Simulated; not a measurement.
# DyS2Rb, PBE with spin-orbit coupling: a self-consistent calculation at fixed positions

Program: an electronic-structure code (development build), plane waves with its own PAW datasets. The cell is strained, with displaced atoms. It was generated, and needn't be a real material.

## Input

Lengths are in Å, energies in eV and positions fractional. Keys for the starting density, mixing and convergence are left out.

```yaml
crystal:
  lattice:
    - [2.046793, 3.60847, -0.01253]
    - [-2.077895, 3.626426, -0.02705]
    - [0.037648, -2.454567, 7.844235]
  atoms:
    - { symbol: Dy, position: [0.499425, 0.495333, 0.500244], spin: 5, spin_axis: [0.49337, 0.86981, -0.00302] }
    - { symbol: S, position: [0.249952, 0.215341, 0.69313] }
    - { symbol: S, position: [0.76471, 0.772, 0.307457] }
    - { symbol: Rb, position: [0.020341, 0.980451, 0.99466] }
kpoints:
  mp_grid: { grid: [5, 5, 3], shift: [0.5, 0.0, 0.5] }
magnetization:
  noncollinear: true
  spin_orbit: true
scf:
  occupations: { method: fermi_dirac }
hamiltonian:
  pseudopotentials: { kind: paw_fr }
  xc: pbe
basis:
  ecutwfc: 420
```

## Result

- Free energy: -15696.5746 eV per cell, -3924.1436 eV per atom (its zero depends on the PAW datasets)
- Energy extrapolated to zero smearing: -15696.5027 eV per cell
- Valence electrons: 41
- k-points at the start of the run: 75
- Spin: spinor wavefunctions
- Total spin moment of the cell: about (2.0, 4.5, 0.1) μB

Electrons near each atom are the smooth valence density's integral over a sphere (radii in Å: Dy 1.40, S 1.32, Rb 1.40). The spheres may overlap, only waves up to 11 Å⁻¹ are summed, and the values aren't ionic charges. The spin moments are the program's own, under a smooth weight round each atom that overlaps its neighbours', so an atom can show some of a neighbour's spin and they needn't add up to the total.

| Atom | Electrons | Spin moment (x, y, z), μB |
|---|---|---|
| Dy 1 | 17.65 | 1.87, 4.16, 0.08 |
| S 2 | 5.33 | 0.02, 0.04, 0.00 |
| S 3 | 5.33 | 0.02, 0.04, 0.00 |
| Rb 4 | 7.46 | 0.00, 0.00, 0.00 |

Long-wave Fourier components of the smooth valence density, as the integral over the cell of the density times exp(-iG·r), in electrons:

| h k l | d, Å | Re | Im |
|---|---|---|---|
| 0 0 1 | 7.830 | -14.3 | 0.29 |
| 0 0 2 | 3.915 | 14.3 | 0.34 |
| 1 1 -1 | 3.581 | -7.90 | -0.68 |
| 0 1 0 | 3.549 | -7.62 | 0.26 |
| 1 0 0 | 3.530 | -8.53 | -0.71 |
| 0 1 -1 | 3.450 | 12.0 | 0.59 |
| 1 1 0 | 3.446 | 12.1 | 0.47 |
| 1 0 -1 | 3.415 | 12.1 | -0.43 |
| 1 1 -2 | 3.095 | 22.1 | 0.14 |
| 0 1 1 | 3.051 | 21.6 | 1.19 |
| 1 0 1 | 3.051 | 22.0 | -0.63 |
| 0 1 -2 | 2.872 | -5.67 | -0.06 |
| 1 1 1 | 2.851 | -5.50 | -0.30 |
| 1 0 -2 | 2.842 | -5.25 | -0.96 |

This state isn't known to be the ground state. An open f shell has many self-consistent states, and a run often ends in a higher one.
